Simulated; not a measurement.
# Cu2B2N2, LDA: a self-consistent calculation at fixed positions

Program: an electronic-structure code (development build), plane waves with its own PAW datasets. The cell is a known structure type with other elements put in, at an estimated volume. It was generated, and needn't be a real material.

## Input

Lengths are in Å, energies in eV and positions fractional. Keys for the starting density, mixing and convergence are left out.

```yaml
crystal:
  lattice:
    - [1.66051914, 2.87610256, 0.0]
    - [-1.66051914, 2.87610256, 0.0]
    - [0.0, 0.0, 5.94038128]
  atoms:
    - { symbol: Cu, position: [0.3333, 0.3334, 0.25] }
    - { symbol: Cu, position: [0.6666, 0.6667, 0.75] }
    - { symbol: B, position: [0.3333, 0.3334, 0.75] }
    - { symbol: B, position: [0.6666, 0.6667, 0.25] }
    - { symbol: "N", position: [0.0, 0.0, 0.0] }
    - { symbol: "N", position: [0.0, 0.0, 0.5] }
kpoints:
  mp_grid: { grid: [6, 6, 3], shift: [0.0, 0.0, 0.5] }
magnetization:
  spin_polarized: false
scf:
  occupations: { method: gaussian, width: 0.0644 }
  lower_state_search: "off"
hamiltonian:
  pseudopotentials: { kind: paw }
  xc: lda
basis:
  ecutwfc: 420
```

## Result

- Free energy: -14147.1356 eV per cell, -2357.8559 eV per atom (its zero depends on the PAW datasets)
- Energy extrapolated to zero smearing: -14147.1282 eV per cell
- Valence electrons: 54
- k-points at the start of the run: 26
- Spin: not polarised

Electrons near each atom are the smooth valence density's integral over a sphere (radii in Å: Cu 1.40, B 1.15, N 1.02). The spheres may overlap, only waves up to 11 Å⁻¹ are summed, and the values aren't ionic charges.

| Atom | Electrons |
|---|---|
| Cu 1 | 19.21 |
| Cu 2 | 19.21 |
| B 3 | 2.77 |
| B 4 | 2.77 |
| N 5 | 4.38 |
| N 6 | 4.38 |

Long-wave Fourier components of the smooth valence density, as its integral over the cell times exp(-iG·r), in electrons:

| h k l | d, Å | Re | Im |
|---|---|---|---|
| 0 0 2 | 2.970 | -24.9 | 0.00 |
| 0 1 0 | 2.876 | -9.05 | 0.00 |
| 1 0 0 | 2.876 | -9.05 | 0.00 |
| 1 1 0 | 2.876 | -9.04 | 0.00 |
| 0 1 1 | 2.589 | -21.7 | 0.01 |
| 0 1 -1 | 2.589 | 21.7 | -0.01 |
| 1 0 1 | 2.589 | -21.7 | -0.01 |
| 1 0 -1 | 2.589 | 21.7 | 0.01 |
| 1 1 1 | 2.589 | 21.7 | 0.00 |
| 1 1 -1 | 2.589 | -21.7 | 0.00 |
| 0 1 2 | 2.066 | 16.3 | 0.00 |
| 0 1 -2 | 2.066 | 16.3 | 0.00 |
| 1 0 2 | 2.066 | 16.3 | 0.00 |
| 1 0 -2 | 2.066 | 16.3 | 0.00 |

This state isn't known to be the ground state.
